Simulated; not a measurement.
# Sn4O8Cd2, a composed functional: a self-consistent calculation at fixed positions

Program: an electronic-structure code (development build), plane waves with its own PAW datasets. The cell is a known structure type with other elements put in, then strained and with its atoms displaced. It was generated, and needn't be a real material.

## Input

Lengths are in Å, energies in eV and positions fractional. Keys for the starting density, mixing and convergence are left out.

```yaml
crystal:
  lattice:
    - [-0.027192, 4.462113, 4.451991]
    - [4.398253, 0.008397, 4.416402]
    - [4.413003, 4.441274, -0.006353]
  atoms:
    - { symbol: Sn, position: [0.611107, 0.675082, 0.588757] }
    - { symbol: Sn, position: [0.103593, 0.628375, 0.628347] }
    - { symbol: Sn, position: [0.634828, 0.5923, 0.1251] }
    - { symbol: Sn, position: [0.612547, 0.11772, 0.627275] }
    - { symbol: O, position: [0.860609, 0.847399, 0.900775] }
    - { symbol: O, position: [0.851659, 0.360985, 0.387117] }
    - { symbol: O, position: [0.816907, 0.906562, 0.404453] }
    - { symbol: O, position: [0.370083, 0.8553, 0.394918] }
    - { symbol: O, position: [0.41278, 0.902664, 0.852933] }
    - { symbol: O, position: [0.385149, 0.348618, 0.420244] }
    - { symbol: O, position: [0.853222, 0.398522, 0.865503] }
    - { symbol: O, position: [0.373706, 0.352303, 0.89598] }
    - { symbol: Cd, position: [0.011227, 0.989296, 0.002995] }
    - { symbol: Cd, position: [0.239875, 0.235546, 0.26392] }
kpoints:
  mp_grid: { grid: [4, 4, 4], shift: [0.5, 0.0, 0.5] }
magnetization:
  spin_polarized: false
scf:
  occupations: { method: gaussian, width: 0.0167 }
  lower_state_search: "off"
hamiltonian:
  pseudopotentials: { kind: paw }
  xc:
    exchange: { pbe: { weight: 1.0, kappa: 0.699, mu: 0.2614 } }
    correlation: { pbe: { weight: 1.0, beta: 0.0899 } }
basis:
  ecutwfc: 420
```

## Result

- Free energy: -45282.6224 eV per cell, -3234.4730 eV per atom (its zero depends on the PAW datasets)
- Energy extrapolated to zero smearing: -45282.6221 eV per cell
- Valence electrons: 144
- k-points at the start of the run: 32
- Spin: not polarised

Electrons near each atom are the smooth valence density's integral over a sphere (radii in Å: Sn 1.40, O 0.95, Cd 1.40). The spheres may overlap, only waves up to 11 Å⁻¹ are summed, and the values aren't ionic charges.

| Atom | Electrons |
|---|---|
| Sn 1 | 12.77 |
| Sn 2 | 12.51 |
| Sn 3 | 12.60 |
| Sn 4 | 13.25 |
| O 5 | 5.74 |
| O 6 | 5.75 |
| O 7 | 5.90 |
| O 8 | 5.83 |
| O 9 | 5.87 |
| O 10 | 5.82 |
| O 11 | 5.77 |
| O 12 | 5.72 |
| Cd 13 | 19.12 |
| Cd 14 | 19.56 |

Long-wave Fourier components of the smooth valence density, as its integral over the cell times exp(-iG·r), in electrons:

| h k l | d, Å | Re | Im |
|---|---|---|---|
| 1 0 0 | 5.153 | -1.48 | 1.26 |
| 0 0 1 | 5.121 | -3.49 | -0.92 |
| 1 1 1 | 5.111 | 0.04 | -4.21 |
| 0 1 0 | 5.098 | 5.79 | -0.65 |
| 1 0 1 | 4.447 | 5.01 | -0.82 |
| 1 1 0 | 4.437 | -6.82 | -2.02 |
| 0 1 1 | 4.419 | -5.48 | 0.74 |
| 2 1 1 | 3.151 | 28.3 | 4.08 |
| 1 0 -1 | 3.146 | 28.4 | 1.03 |
| 1 -1 0 | 3.139 | 26.1 | -3.25 |
| 0 1 -1 | 3.131 | 25.9 | -1.41 |
| 1 1 2 | 3.130 | 28.3 | 1.16 |
| 1 2 1 | 3.116 | 27.0 | 4.93 |
| 2 0 1 | 2.689 | 17.6 | 26.4 |

This state isn't known to be the ground state.
